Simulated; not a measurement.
# I8Ni2Yb2, PBE: a self-consistent calculation at fixed positions

Program: an electronic-structure code (development build), plane waves with its own PAW datasets. The cell is a known structure type with other elements put in, at an estimated volume. It was generated, and needn't be a real material.

## Input

Lengths are in Å, energies in eV and positions fractional. Keys for the starting density, mixing and convergence are left out.

```yaml
crystal:
  lattice:
    - [5.033654, 0.0, 0.0]
    - [2.516827, -9.414038, 0.0]
    - [0.0, 0.0, -8.128612]
  atoms:
    - { symbol: I, position: [0.5, 0.0, 0.0] }
    - { symbol: I, position: [0.5, 0.0, 0.5] }
    - { symbol: I, position: [0.316, 0.368, 0.949] }
    - { symbol: I, position: [0.684, 0.632, 0.449] }
    - { symbol: I, position: [0.684, 0.632, 0.051] }
    - { symbol: I, position: [0.316, 0.368, 0.551] }
    - { symbol: Ni, position: [0.774, 0.452, 0.75] }
    - { symbol: Ni, position: [0.226, 0.548, 0.25] }
    - { symbol: Yb, position: [0.119, 0.762, 0.75] }
    - { symbol: Yb, position: [0.881, 0.238, 0.25] }
    - { symbol: I, position: [0.927, 0.146, 0.75] }
    - { symbol: I, position: [0.073, 0.854, 0.25] }
kpoints:
  mp_grid: { grid: [4, 2, 3], shift: [0.0, 0.5, 0.5] }
magnetization:
  spin_polarized: false
scf:
  occupations: { method: fermi_dirac }
  lower_state_search: "off"
hamiltonian:
  pseudopotentials: { kind: paw }
  xc: pbe
basis:
  ecutwfc: 420
```

## Result

- Free energy: -99372.5546 eV per cell, -8281.0462 eV per atom (its zero depends on the PAW datasets)
- Energy extrapolated to zero smearing: -99372.1935 eV per cell
- Valence electrons: 220
- k-points at the start of the run: 8
- Spin: not polarised

Electrons near each atom are the smooth valence density's integral over a sphere (radii in Å: I 1.40, Ni 1.38, Yb 1.40). The spheres may overlap, only waves up to 11 Å⁻¹ are summed, and the values aren't ionic charges.

| Atom | Electrons |
|---|---|
| I 1 | 15.06 |
| I 2 | 15.06 |
| I 3 | 15.06 |
| I 4 | 15.06 |
| I 5 | 15.06 |
| I 6 | 15.06 |
| Ni 7 | 17.02 |
| Ni 8 | 17.02 |
| Yb 9 | 21.81 |
| Yb 10 | 21.81 |
| I 11 | 15.05 |
| I 12 | 15.05 |

Long-wave Fourier components of the smooth valence density, as its integral over the cell times exp(-iG·r), in electrons:

| h k l | d, Å | Re | Im |
|---|---|---|---|
| 0 1 0 | 9.414 | -21.5 | 0.00 |
| 0 1 1 | 6.152 | 4.79 | 0.00 |
| 0 1 -1 | 6.152 | -4.79 | 0.00 |
| 1 0 0 | 4.863 | 9.25 | 0.00 |
| 1 1 0 | 4.863 | 9.25 | 0.00 |
| 0 2 0 | 4.707 | 2.32 | 0.00 |
| 1 0 1 | 4.173 | -1.15 | 0.00 |
| 1 0 -1 | 4.173 | 1.15 | 0.00 |
| 1 1 1 | 4.173 | 1.16 | 0.00 |
| 1 1 -1 | 4.173 | -1.16 | 0.00 |
| 0 2 1 | 4.073 | -14.2 | 0.00 |
| 0 2 -1 | 4.073 | 14.2 | 0.00 |
| 0 0 2 | 4.064 | -27.9 | 0.00 |
| 1 2 0 | 3.927 | -9.77 | 0.00 |

This state isn't known to be the ground state.
